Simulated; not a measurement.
# Sr2MoFeO6, PBEsol: a self-consistent calculation at fixed positions

Program: an electronic-structure code (development build), plane waves with its own PAW datasets. The cell is disordered. It was generated, and needn't be a real material.

## Input

Lengths are in Å, energies in eV and positions fractional. Keys for the starting density, mixing and convergence are left out.

```yaml
crystal:
  lattice:
    - [4.908732, 0.73725, 0.48115]
    - [-0.699142, 4.960333, 0.164315]
    - [-0.557251, -0.234676, 5.428283]
  atoms:
    - { symbol: Sr, position: [0.634875, 0.934883, 0.160846] }
    - { symbol: Sr, position: [0.137167, 0.347336, 0.095447] }
    - { symbol: Mo, position: [0.209922, 0.576975, 0.59107] }
    - { symbol: Fe, position: [0.369343, 0.080392, 0.604669] }
    - { symbol: O, position: [0.644957, 0.446869, 0.079103] }
    - { symbol: O, position: [0.239087, 0.859898, 0.903626] }
    - { symbol: O, position: [0.024715, 0.939764, 0.430042] }
    - { symbol: O, position: [0.784251, 0.273581, 0.774749] }
    - { symbol: O, position: [0.641523, 0.776182, 0.713318] }
    - { symbol: O, position: [0.934851, 0.732724, 0.86994] }
kpoints:
  mp_grid: { grid: [4, 4, 4], shift: [0.0, 0.5, 0.0] }
magnetization:
  spin_polarized: false
scf:
  occupations: { method: fermi_dirac }
  lower_state_search: "off"
hamiltonian:
  pseudopotentials: { kind: paw }
  xc: pbesol
basis:
  ecutwfc: 420
```

## Result

- Free energy: -19683.9937 eV per cell, -1968.3994 eV per atom (its zero depends on the PAW datasets)
- Energy extrapolated to zero smearing: -19683.8322 eV per cell
- Valence electrons: 86
- k-points at the start of the run: 32
- Spin: not polarised

Electrons near each atom are the smooth valence density's integral over a sphere (radii in Å: Sr 1.40, Mo 1.40, Fe 1.40, O 0.95). The spheres may overlap, only waves up to 11 Å⁻¹ are summed, and the values aren't ionic charges.

| Atom | Electrons |
|---|---|
| Sr 1 | 8.20 |
| Sr 2 | 8.21 |
| Mo 3 | 12.38 |
| Fe 4 | 15.66 |
| O 5 | 5.45 |
| O 6 | 5.56 |
| O 7 | 5.50 |
| O 8 | 5.31 |
| O 9 | 5.44 |
| O 10 | 5.51 |

Long-wave Fourier components of the smooth valence density, as the integral over the cell of the density times exp(-iG·r), in electrons:

| h k l | d, Å | Re | Im |
|---|---|---|---|
| 0 0 1 | 5.462 | -2.86 | 17.1 |
| 0 1 0 | 5.012 | 7.80 | 4.85 |
| 1 0 0 | 4.986 | -1.86 | -11.0 |
| 1 0 -1 | 3.703 | -3.13 | 16.8 |
| 0 1 1 | 3.701 | -13.1 | 1.53 |
| 0 1 -1 | 3.684 | -3.53 | -1.40 |
| 1 0 1 | 3.663 | 9.09 | 12.7 |
| 1 1 0 | 3.557 | -9.57 | 2.21 |
| 1 -1 0 | 3.513 | -6.97 | -5.74 |
| 1 1 -1 | 2.987 | 2.10 | -2.71 |
| 1 1 1 | 2.974 | 4.63 | -7.38 |
| 1 -1 -1 | 2.969 | -6.70 | 10.9 |
| 1 -1 1 | 2.940 | 9.12 | -5.92 |
| 0 0 2 | 2.731 | 3.88 | -17.3 |

This state isn't known to be the ground state. Spin polarisation was switched off, and a magnetic state may lie much lower.
